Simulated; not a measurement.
# C2O10Tm2La2, PBE: a self-consistent calculation at fixed positions

Program: an electronic-structure code (development build), plane waves with its own PAW datasets. The cell is a known structure type with other elements put in, then strained and with its atoms displaced. It was generated, and needn't be a real material.

## Input

Lengths are in Å, energies in eV and positions fractional. Keys for the starting density, mixing and convergence are left out.

```yaml
crystal:
  lattice:
    - [5.121432, 0.074678, -0.059902]
    - [0.164241, 10.902094, 0.308545]
    - [-0.053882, 0.126191, 4.465595]
  atoms:
    - { symbol: C, position: [0.005141, 0.501632, 0.456369] }
    - { symbol: C, position: [0.511072, 0.004076, 0.550786] }
    - { symbol: O, position: [0.259874, 0.997662, 0.721746] }
    - { symbol: O, position: [0.762203, 0.50062, 0.293054] }
    - { symbol: O, position: [0.731459, 0.998259, 0.715473] }
    - { symbol: O, position: [0.238523, 0.503741, 0.295701] }
    - { symbol: O, position: [0.010165, 0.802783, 0.249021] }
    - { symbol: O, position: [0.49454, 0.303138, 0.757406] }
    - { symbol: O, position: [0.996589, 0.20086, 0.243695] }
    - { symbol: O, position: [0.472765, 0.702641, 0.745206] }
    - { symbol: O, position: [0.496768, 0.996774, 0.224219] }
    - { symbol: O, position: [0.003593, 0.503476, 0.756144] }
    - { symbol: Tm, position: [0.995072, 0.997324, 0.251317] }
    - { symbol: Tm, position: [0.509003, 0.498583, 0.743207] }
    - { symbol: La, position: [0.010466, 0.254464, 0.754545] }
    - { symbol: La, position: [0.505067, 0.75219, 0.249098] }
kpoints:
  mp_grid: { grid: [4, 2, 4], shift: [0.5, 0.5, 0.5] }
magnetization:
  spin_polarized: false
scf:
  occupations: { method: fermi_dirac }
  lower_state_search: "off"
hamiltonian:
  pseudopotentials: { kind: paw }
  xc: pbe
basis:
  ecutwfc: 420
```

## Result

- Free energy: -44509.7069 eV per cell, -2781.8567 eV per atom (its zero depends on the PAW datasets)
- Energy extrapolated to zero smearing: -44509.1969 eV per cell
- Valence electrons: 136
- k-points at the start of the run: 16
- Spin: not polarised

Electrons near each atom are the smooth valence density's integral over a sphere (radii in Å: C 1.06, O 0.95, Tm 1.40, La 1.40). The spheres may overlap, only waves up to 11 Å⁻¹ are summed, and the values aren't ionic charges.

| Atom | Electrons |
|---|---|
| C 1 | 4.94 |
| C 2 | 4.64 |
| O 3 | 5.65 |
| O 4 | 5.74 |
| O 5 | 5.83 |
| O 6 | 5.75 |
| O 7 | 5.57 |
| O 8 | 5.57 |
| O 9 | 5.68 |
| O 10 | 5.67 |
| O 11 | 5.70 |
| O 12 | 5.84 |
| Tm 13 | 20.90 |
| Tm 14 | 20.92 |
| La 15 | 8.21 |
| La 16 | 8.20 |

Long-wave Fourier components of the smooth valence density, as its integral over the cell times exp(-iG·r), in electrons:

| h k l | d, Å | Re | Im |
|---|---|---|---|
| 0 1 0 | 10.885 | -0.09 | 0.71 |
| 0 2 0 | 5.443 | 45.4 | 1.99 |
| 1 0 0 | 5.119 | -0.10 | -0.17 |
| 1 1 0 | 4.688 | 27.0 | -12.9 |
| 1 -1 0 | 4.578 | 25.5 | 12.6 |
| 0 0 1 | 4.459 | -9.70 | 0.33 |
| 0 1 1 | 4.212 | 14.8 | -32.9 |
| 0 1 -1 | 4.046 | -10.0 | 31.0 |
| 1 2 0 | 3.787 | -0.40 | 2.49 |
| 1 -2 0 | 3.673 | 0.18 | 2.67 |
| 0 3 0 | 3.628 | 0.11 | 1.52 |
| 0 2 1 | 3.550 | -9.55 | 0.58 |
| 1 0 -1 | 3.405 | -0.72 | 36.5 |
| 0 2 -1 | 3.357 | -9.11 | 0.01 |

This state isn't known to be the ground state.
